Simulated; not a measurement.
# Al6Yb2Tm2, r2SCAN: a self-consistent calculation at fixed positions

Program: an electronic-structure code (development build), plane waves with its own PAW datasets. The cell is a known structure type with other elements put in, then strained and with its atoms displaced. It was generated, and needn't be a real material.

## Input

Lengths are in Å, energies in eV and positions fractional. Keys for the starting density, mixing and convergence are left out.

```yaml
crystal:
  lattice:
    - [3.516466, -0.032526, -0.040964]
    - [1.811259, -5.627792, -0.045075]
    - [0.100929, -0.037168, -8.637568]
  atoms:
    - { symbol: Al, position: [0.084755, 0.821778, 0.754069] }
    - { symbol: Al, position: [0.933797, 0.178307, 0.246782] }
    - { symbol: Yb, position: [0.985206, 0.008631, 0.004304] }
    - { symbol: Yb, position: [0.000833, 0.992317, 0.502819] }
    - { symbol: Al, position: [0.358258, 0.287307, 0.933219] }
    - { symbol: Al, position: [0.641328, 0.725512, 0.431173] }
    - { symbol: Al, position: [0.621854, 0.698182, 0.065862] }
    - { symbol: Al, position: [0.347314, 0.275272, 0.575638] }
    - { symbol: Tm, position: [0.744731, 0.511151, 0.752691] }
    - { symbol: Tm, position: [0.255821, 0.498174, 0.246588] }
kpoints:
  mp_grid: { grid: [5, 3, 2], shift: [0.0, 0.5, 0.5] }
magnetization:
  spin_polarized: false
scf:
  occupations: { method: fermi_dirac }
  lower_state_search: standard
hamiltonian:
  pseudopotentials: { kind: paw }
  xc: r2scan
basis:
  ecutwfc: 500
```

## Result

- Free energy: -56683.8741 eV per cell, -5668.3874 eV per atom (its zero depends on the PAW datasets)
- Energy extrapolated to zero smearing: -56683.5510 eV per cell
- Valence electrons: 112
- k-points at the start of the run: 15
- Spin: not polarised

Electrons near each atom are the smooth valence density's integral over a sphere (radii in Å: Al 1.40, Yb 1.40, Tm 1.40). The spheres may overlap, only waves up to 11 Å⁻¹ are summed, and the values aren't ionic charges.

| Atom | Electrons |
|---|---|
| Al 1 | 2.60 |
| Al 2 | 2.59 |
| Yb 3 | 22.89 |
| Yb 4 | 22.94 |
| Al 5 | 2.48 |
| Al 6 | 2.44 |
| Al 7 | 2.42 |
| Al 8 | 2.37 |
| Tm 9 | 21.44 |
| Tm 10 | 21.43 |

Long-wave Fourier components of the smooth valence density, as its integral over the cell times exp(-iG·r), in electrons:

| h k l | d, Å | Re | Im |
|---|---|---|---|
| 0 0 1 | 8.636 | 1.02 | -0.10 |
| 0 1 0 | 5.611 | 1.94 | 1.01 |
| 0 1 1 | 4.723 | -2.99 | -2.24 |
| 0 1 -1 | 4.687 | 0.79 | -2.03 |
| 0 0 2 | 4.318 | 2.52 | -2.01 |
| 0 1 2 | 3.436 | 68.1 | -2.42 |
| 0 1 -2 | 3.408 | 68.3 | 0.30 |
| 1 1 0 | 3.372 | 34.3 | 1.23 |
| 1 0 0 | 3.337 | 33.1 | 1.33 |
| 1 1 1 | 3.168 | 31.1 | -1.25 |
| 1 0 1 | 3.133 | -31.1 | 1.43 |
| 1 1 -1 | 3.115 | -30.5 | 1.16 |
| 1 0 -1 | 3.092 | 30.5 | 1.64 |
| 0 0 3 | 2.878 | -1.80 | -0.44 |

This state isn't known to be the ground state.
